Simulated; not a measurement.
# Cu4Zn2Si2S8, r2SCAN +U: a self-consistent calculation at fixed positions

Program: an electronic-structure code (development build), plane waves with its own PAW datasets. The cell is a slab in vacuum. It was generated, and needn't be a real material.

## Input

Lengths are in Å, energies in eV and positions fractional. Keys for the starting density, mixing and convergence are left out.

```yaml
crystal:
  lattice:
    - [8.866201, 0.0, 0.0]
    - [-0.008748, -7.436083, 0.0]
    - [0.0, 0.0, 11.90696]
  atoms:
    - { symbol: Cu, position: [0.325083, 0.249099, 0.110312] }
    - { symbol: Cu, position: [0.867147, 0.246617, 0.053784] }
    - { symbol: Cu, position: [0.324635, 0.748345, 0.114425] }
    - { symbol: Cu, position: [0.879273, 0.724804, 0.049143] }
    - { symbol: Zn, position: [0.608375, 0.989887, 0.242178] }
    - { symbol: Zn, position: [0.032887, 0.516749, 0.293258] }
    - { symbol: Si, position: [0.068282, 0.006026, 0.277203] }
    - { symbol: Si, position: [0.630757, 0.493242, 0.248719] }
    - { symbol: S, position: [0.444523, 0.022433, 0.066466] }
    - { symbol: S, position: [0.838677, 0.517595, 0.172378] }
    - { symbol: S, position: [0.905008, 0.009665, 0.146881] }
    - { symbol: S, position: [0.464224, 0.499598, 0.11156] }
    - { symbol: S, position: [0.61791, 0.262545, 0.331291] }
    - { symbol: S, position: [0.185447, 0.252884, 0.291297] }
    - { symbol: S, position: [0.612194, 0.755047, 0.315779] }
    - { symbol: S, position: [0.168238, 0.774298, 0.271206] }
kpoints:
  mp_grid: { grid: [2, 3, 1], shift: [0.0, 0.0, 0.0] }
magnetization:
  spin_polarized: false
scf:
  occupations: { method: cold, width: 0.0259 }
  lower_state_search: "off"
hamiltonian:
  pseudopotentials: { kind: paw }
  xc: r2scan
  hubbard:
    projectors: all-electron-ortho-atomic
    sites: [{ species: Cu, l: d, u_eff: 2.26 }]
basis:
  ecutwfc: 500
```

## Result

- Free energy: -41700.2762 eV per cell, -2606.2673 eV per atom (its zero depends on the PAW datasets)
- Energy extrapolated to zero smearing: -41700.2762 eV per cell
- Valence electrons: 156
- k-points at the start of the run: 4
- Spin: not polarised

Electrons near each atom are the smooth valence density's integral over a sphere (radii in Å: Cu 1.40, Zn 1.40, Si 1.40, S 1.32). The spheres may overlap, only waves up to 11 Å⁻¹ are summed, and the values aren't ionic charges.

| Atom | Electrons |
|---|---|
| Cu 1 | 18.76 |
| Cu 2 | 18.38 |
| Cu 3 | 18.52 |
| Cu 4 | 18.33 |
| Zn 5 | 11.59 |
| Zn 6 | 11.26 |
| Si 7 | 4.01 |
| Si 8 | 4.33 |
| S 9 | 5.42 |
| S 10 | 5.70 |
| S 11 | 5.57 |
| S 12 | 5.49 |
| S 13 | 5.55 |
| S 14 | 5.38 |
| S 15 | 5.72 |
| S 16 | 5.63 |

Eigenvalues of the Hubbard occupation matrices (for one spin):

- Cu 1 3d: 0.93 0.97 0.99 0.99 0.99
- Cu 2 3d: 0.98 0.99 0.99 1.00 1.00
- Cu 3 3d: 0.95 0.98 0.99 0.99 0.99
- Cu 4 3d: 0.98 0.99 0.99 1.00 1.00

Long-wave Fourier components of the smooth valence density, as its integral over the cell times exp(-iG·r), in electrons:

| h k l | d, Å | Re | Im |
|---|---|---|---|
| 0 0 1 | 11.907 | 68.8 | -103 |
| 1 0 0 | 8.866 | 4.92 | 1.41 |
| 0 1 0 | 7.436 | -1.79 | 0.81 |
| 1 0 1 | 7.111 | 0.68 | 3.07 |
| 1 0 -1 | 7.111 | 10.5 | -1.10 |
| 0 1 1 | 6.307 | 3.68 | 1.36 |
| 0 1 -1 | 6.307 | 0.49 | -1.62 |
| 0 0 2 | 5.954 | -6.35 | -56.4 |
| 1 -1 0 | 5.701 | -13.9 | -0.81 |
| 1 1 0 | 5.694 | -13.4 | 3.82 |
| 1 -1 1 | 5.142 | 2.82 | 8.46 |
| 1 -1 -1 | 5.142 | -2.25 | -15.6 |
| 1 1 1 | 5.137 | 5.36 | 10.3 |
| 1 1 -1 | 5.137 | -2.78 | -12.6 |

This state isn't known to be the ground state.
